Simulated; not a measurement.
# Te6Cr2Ge2, r2SCAN: a self-consistent calculation at fixed positions

Program: an electronic-structure code (development build), plane waves with its own PAW datasets. The cell is a slab in vacuum. It was generated, and needn't be a real material.

## Input

Lengths are in Å, energies in eV and positions fractional. Keys for the starting density, mixing and convergence are left out.

```yaml
crystal:
  lattice:
    - [6.927203, 0.0, 0.0]
    - [0.715184, 10.17164, 0.0]
    - [0.0, 0.0, 14.028434]
  atoms:
    - { symbol: Te, position: [0.935433, 0.527193, 0.148629] }
    - { symbol: Te, position: [0.420007, 0.406134, 0.214943] }
    - { symbol: Te, position: [0.367707, 0.653727, 0.034214] }
    - { symbol: Te, position: [0.56499, 0.045955, 0.133061] }
    - { symbol: Te, position: [0.073355, 0.176324, 0.062766] }
    - { symbol: Te, position: [0.084307, 0.892787, 0.216812] }
    - { symbol: Cr, position: [0.258807, 0.638487, 0.224494] }
    - { symbol: Cr, position: [0.231104, 0.951733, 0.044056] }
    - { symbol: Ge, position: [0.762677, 0.860404, 0.19034] }
    - { symbol: Ge, position: [0.743924, 0.710271, 0.067223] }
kpoints:
  mp_grid: { grid: [3, 2, 1], shift: [0.0, 0.5, 0.0] }
magnetization:
  spin_polarized: false
scf:
  occupations: { method: cold, width: 0.012 }
  lower_state_search: "off"
hamiltonian:
  pseudopotentials: { kind: paw }
  xc: r2scan
basis:
  ecutwfc: 500
```

## Result

- Free energy: -57330.8197 eV per cell, -5733.0820 eV per atom (its zero depends on the PAW datasets)
- Energy extrapolated to zero smearing: -57330.8197 eV per cell
- Valence electrons: 152
- k-points at the start of the run: 3
- Spin: not polarised

Electrons near each atom are the smooth valence density's integral over a sphere (radii in Å: Te 1.40, Cr 1.40, Ge 1.40). The spheres may overlap, only waves up to 11 Å⁻¹ are summed, and the values aren't ionic charges.

| Atom | Electrons |
|---|---|
| Te 1 | 14.10 |
| Te 2 | 13.99 |
| Te 3 | 14.02 |
| Te 4 | 14.13 |
| Te 5 | 14.02 |
| Te 6 | 14.28 |
| Cr 7 | 12.97 |
| Cr 8 | 12.96 |
| Ge 9 | 13.33 |
| Ge 10 | 12.94 |

Long-wave Fourier components of the smooth valence density, as the integral over the cell of the density times exp(-iG·r), in electrons:

| h k l | d, Å | Re | Im |
|---|---|---|---|
| 0 0 1 | 14.028 | 88.7 | -99.2 |
| 0 1 0 | 10.172 | 6.32 | 35.5 |
| 0 1 1 | 8.235 | 32.0 | 18.7 |
| 0 1 -1 | 8.235 | -13.7 | 19.6 |
| 0 0 2 | 7.014 | -10.7 | -85.0 |
| 1 0 0 | 6.910 | 4.27 | -19.3 |
| 1 0 1 | 6.199 | -5.86 | -13.3 |
| 1 0 -1 | 6.199 | 10.7 | -5.64 |
| 1 1 0 | 5.912 | 3.57 | 5.54 |
| 0 1 2 | 5.774 | 25.2 | -11.9 |
| 0 1 -2 | 5.774 | -5.13 | 3.16 |
| 1 -1 0 | 5.538 | 12.3 | 2.66 |
| 1 1 1 | 5.448 | 17.2 | -18.1 |
| 1 1 -1 | 5.448 | -27.5 | -15.0 |

This state isn't known to be the ground state. Spin polarisation was switched off, and a magnetic state may lie much lower.
